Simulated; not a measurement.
# Fe2Cl2F4, r2SCAN: a self-consistent calculation at fixed positions

Program: an electronic-structure code (development build), plane waves with its own PAW datasets. The cell is a known structure type with other elements put in, at an estimated volume. It was generated, and needn't be a real material.

## Input

Lengths are in Å, energies in eV and positions fractional. Keys for the starting density, mixing and convergence are left out.

```yaml
crystal:
  lattice:
    - [2.80897563, 2.91649547, 0.0]
    - [2.80897563, -2.91649547, 0.0]
    - [0.0, 0.0, -6.74335108]
  atoms:
    - { symbol: Fe, position: [0.0, 0.0, 0.0] }
    - { symbol: Fe, position: [0.0, 0.0, 0.5] }
    - { symbol: Cl, position: [0.46861, 0.53139, 0.75] }
    - { symbol: Cl, position: [0.53139, 0.46861, 0.25] }
    - { symbol: F, position: [0.1184, 0.469, 0.75] }
    - { symbol: F, position: [0.8816, 0.531, 0.25] }
    - { symbol: F, position: [0.469, 0.1184, 0.25] }
    - { symbol: F, position: [0.531, 0.8816, 0.75] }
kpoints:
  mp_grid: { grid: [5, 5, 3], shift: [0.5, 0.5, 0.0] }
magnetization:
  spin_polarized: true
scf:
  occupations: { method: fermi_dirac }
hamiltonian:
  pseudopotentials: { kind: paw }
  xc: r2scan
basis:
  ecutwfc: 500
```

## Result

- Free energy: -14349.5403 eV per cell, -1793.6925 eV per atom (its zero depends on the PAW datasets)
- Energy extrapolated to zero smearing: -14349.4800 eV per cell
- Valence electrons: 74
- k-points at the start of the run: 18
- Spin: collinear
- Total spin moment of the cell: about 5.6 μB

Electrons near each atom are the smooth valence density's integral over a sphere (radii in Å: Fe 1.40, Cl 1.28, F 0.96). The spheres may overlap, only waves up to 11 Å⁻¹ are summed, and the values aren't ionic charges. The spin moments are the program's own, from other spheres that don't overlap.

| Atom | Electrons | Spin moment, μB |
|---|---|---|
| Fe 1 | 14.97 | 3.03 |
| Fe 2 | 14.97 | 3.03 |
| Cl 3 | 8.97 | -0.09 |
| Cl 4 | 8.97 | -0.09 |
| F 5 | 7.03 | -0.04 |
| F 6 | 7.03 | -0.04 |
| F 7 | 7.03 | -0.04 |
| F 8 | 7.03 | -0.04 |

Long-wave Fourier components of the smooth valence density, as its integral over the cell times exp(-iG·r), in electrons:

| h k l | d, Å | Re | Im |
|---|---|---|---|
| 0 1 0 | 4.046 | 14.1 | 0.00 |
| 1 0 0 | 4.046 | 14.1 | 0.00 |
| 0 1 1 | 3.470 | -6.80 | 0.00 |
| 0 1 -1 | 3.470 | 6.80 | 0.00 |
| 1 0 1 | 3.470 | 6.80 | 0.00 |
| 1 0 -1 | 3.470 | -6.80 | 0.00 |
| 0 0 2 | 3.372 | -5.47 | 0.00 |
| 1 -1 0 | 2.917 | 16.3 | 0.00 |
| 1 1 0 | 2.809 | 10.9 | 0.00 |
| 1 -1 1 | 2.677 | -17.9 | 0.00 |
| 1 -1 -1 | 2.677 | 17.9 | 0.00 |
| 0 1 2 | 2.590 | 28.3 | 0.00 |
| 0 1 -2 | 2.590 | 28.3 | 0.00 |
| 1 0 2 | 2.590 | 28.3 | 0.00 |

This state isn't known to be the ground state.
